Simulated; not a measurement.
# Hg2Bi4S8Si, r2SCAN: a self-consistent calculation at fixed positions

Program: an electronic-structure code (development build), plane waves with its own PAW datasets. The cell is a crystal's, with a point defect. It was generated, and needn't be a real material.

## Input

Lengths are in Å, energies in eV and positions fractional. Keys for the starting density, mixing and convergence are left out.

```yaml
crystal:
  lattice:
    - [-0.159591, 4.198798, -0.160487]
    - [7.534101, -2.377897, 0.090354]
    - [-0.580261, 2.604489, -12.80187]
  atoms:
    - { symbol: Hg, position: [0.002555, 0.995747, 0.999655] }
    - { symbol: Hg, position: [0.039294, 0.496966, 0.509055] }
    - { symbol: Bi, position: [0.293865, 0.088603, 0.625477] }
    - { symbol: Bi, position: [0.785249, 0.903974, 0.335232] }
    - { symbol: Bi, position: [0.347442, 0.543104, 0.867647] }
    - { symbol: Bi, position: [0.673224, 0.445043, 0.128011] }
    - { symbol: S, position: [0.746069, 0.324516, 0.935667] }
    - { symbol: S, position: [0.418128, 0.719749, 0.067252] }
    - { symbol: S, position: [0.026419, 0.861983, 0.826893] }
    - { symbol: S, position: [0.955219, 0.128214, 0.163249] }
    - { symbol: S, position: [0.619616, 0.802634, 0.564702] }
    - { symbol: S, position: [0.368825, 0.190007, 0.441955] }
    - { symbol: S, position: [0.866535, 0.365676, 0.654396] }
    - { symbol: S, position: [0.169283, 0.667343, 0.309398] }
    - { symbol: Si, position: [0.457625, 0.090406, 0.843016] }
kpoints:
  mp_grid: { grid: [5, 3, 2], shift: [0.0, 0.0, 0.0] }
magnetization:
  spin_polarized: false
scf:
  occupations: { method: fermi_dirac }
  lower_state_search: "off"
hamiltonian:
  pseudopotentials: { kind: paw }
  xc: r2scan
total_charge: 2
basis:
  ecutwfc: 500
```

## Result

- Free energy: -85198.4393 eV per cell, -5679.8960 eV per atom (its zero depends on the PAW datasets)
- Energy extrapolated to zero smearing: -85198.3684 eV per cell
- Valence electrons: 150
- k-points at the start of the run: 16
- Spin: not polarised

Electrons near each atom are the smooth valence density's integral over a sphere (radii in Å: Hg 1.40, Bi 1.40, S 1.32, Si 1.40). The spheres may overlap, only waves up to 11 Å⁻¹ are summed, and the values aren't ionic charges.

| Atom | Electrons |
|---|---|
| Hg 1 | 18.80 |
| Hg 2 | 18.59 |
| Bi 3 | 12.59 |
| Bi 4 | 12.46 |
| Bi 5 | 12.52 |
| Bi 6 | 12.46 |
| S 7 | 5.43 |
| S 8 | 5.09 |
| S 9 | 5.38 |
| S 10 | 5.25 |
| S 11 | 5.01 |
| S 12 | 5.12 |
| S 13 | 5.46 |
| S 14 | 5.12 |
| Si 15 | 3.43 |

Long-wave Fourier components of the smooth valence density, as its integral over the cell times exp(-iG·r), in electrons:

| h k l | d, Å | Re | Im |
|---|---|---|---|
| 0 0 1 | 12.693 | 4.20 | 1.98 |
| 0 1 0 | 7.433 | 0.88 | -0.57 |
| 0 1 -1 | 6.519 | 0.01 | 2.91 |
| 0 0 2 | 6.346 | 29.8 | -3.02 |
| 0 1 1 | 6.315 | 15.0 | -0.58 |
| 0 1 -2 | 4.916 | 12.8 | -6.76 |
| 0 1 2 | 4.742 | -20.1 | -2.31 |
| 0 0 3 | 4.231 | -0.88 | 11.2 |
| 1 -1 1 | 4.105 | 29.7 | -5.53 |
| 1 -1 0 | 3.997 | 8.78 | 0.63 |
| 1 0 1 | 3.942 | 16.3 | 3.68 |
| 1 0 0 | 3.867 | 19.6 | -2.05 |
| 1 -1 2 | 3.821 | -19.5 | 6.85 |
| 0 1 -3 | 3.736 | 44.8 | 3.17 |

This state isn't known to be the ground state.
